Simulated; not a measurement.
# Pb2Ga4O8, r2SCAN: a self-consistent calculation at fixed positions

Program: an electronic-structure code (development build), plane waves with its own PAW datasets. The cell is a known structure type with other elements put in, at an estimated volume, with no exact symmetry. It was generated, and needn't be a real material.

## Input

Lengths are in Å, energies in eV and positions fractional. Keys for the starting density, mixing and convergence are left out.

```yaml
crystal:
  lattice:
    - [2.85033403, -0.03070902, 4.57108249]
    - [0.00021672, 8.53769388, -0.05780905]
    - [-2.53677336, -0.03084547, 4.57912019]
  atoms:
    - { symbol: Pb, position: [0.058759, 0.258606, 0.965153] }
    - { symbol: Pb, position: [0.938264, 0.756901, 0.011264] }
    - { symbol: Ga, position: [0.310047, 0.042049, 0.383187] }
    - { symbol: Ga, position: [0.645494, 0.938532, 0.681012] }
    - { symbol: Ga, position: [0.638512, 0.55667, 0.770407] }
    - { symbol: Ga, position: [0.331557, 0.449567, 0.385384] }
    - { symbol: O, position: [0.384646, 0.069431, 0.991044] }
    - { symbol: O, position: [0.381445, 0.456055, 0.981433] }
    - { symbol: O, position: [0.973085, 0.00857, 0.684607] }
    - { symbol: O, position: [0.015538, 0.491037, 0.670762] }
    - { symbol: O, position: [0.631028, 0.844783, 0.326831] }
    - { symbol: O, position: [0.669896, 0.553829, 0.331345] }
    - { symbol: O, position: [0.644617, 0.738231, 0.858708] }
    - { symbol: O, position: [0.377182, 0.2413, 0.47574] }
kpoints:
  mp_grid: { grid: [4, 2, 4], shift: [0.5, 0.5, 0.5] }
magnetization:
  spin_polarized: false
scf:
  occupations: { method: fermi_dirac }
  lower_state_search: "off"
hamiltonian:
  pseudopotentials: { kind: paw }
  xc: r2scan
basis:
  ecutwfc: 500
```

## Result

- Free energy: -43549.6226 eV per cell, -3110.6873 eV per atom (its zero depends on the PAW datasets)
- Energy extrapolated to zero smearing: -43549.6226 eV per cell
- Valence electrons: 128
- k-points at the start of the run: 16
- Spin: not polarised

Electrons near each atom are the smooth valence density's integral over a sphere (radii in Å: Pb 1.40, Ga 1.40, O 0.95). The spheres may overlap, only waves up to 11 Å⁻¹ are summed, and the values aren't ionic charges.

| Atom | Electrons |
|---|---|
| Pb 1 | 11.85 |
| Pb 2 | 12.49 |
| Ga 3 | 12.96 |
| Ga 4 | 12.63 |
| Ga 5 | 14.63 |
| Ga 6 | 13.36 |
| O 7 | 5.69 |
| O 8 | 5.96 |
| O 9 | 5.78 |
| O 10 | 5.85 |
| O 11 | 5.76 |
| O 12 | 5.66 |
| O 13 | 5.97 |
| O 14 | 5.76 |

Long-wave Fourier components of the smooth valence density, as the integral over the cell of the density times exp(-iG·r), in electrons:

| h k l | d, Å | Re | Im |
|---|---|---|---|
| 0 1 0 | 8.537 | -2.91 | 3.99 |
| 1 0 0 | 4.708 | -14.3 | -0.16 |
| 0 0 1 | 4.575 | 0.23 | 12.1 |
| 1 0 1 | 4.575 | -3.79 | 14.2 |
| 0 2 0 | 4.269 | 23.2 | 2.23 |
| 1 -1 0 | 4.134 | 34.9 | 1.95 |
| 1 1 0 | 4.112 | -30.8 | -4.48 |
| 1 -1 1 | 4.055 | -7.85 | 0.97 |
| 0 1 -1 | 4.045 | 2.46 | 5.66 |
| 0 1 1 | 4.021 | -11.5 | 5.70 |
| 1 1 1 | 4.010 | 7.03 | -5.25 |
| 1 -2 0 | 3.173 | -18.8 | -6.81 |
| 1 2 0 | 3.152 | -20.9 | -5.63 |
| 1 -2 1 | 3.142 | -33.5 | -4.10 |

This state isn't known to be the ground state.
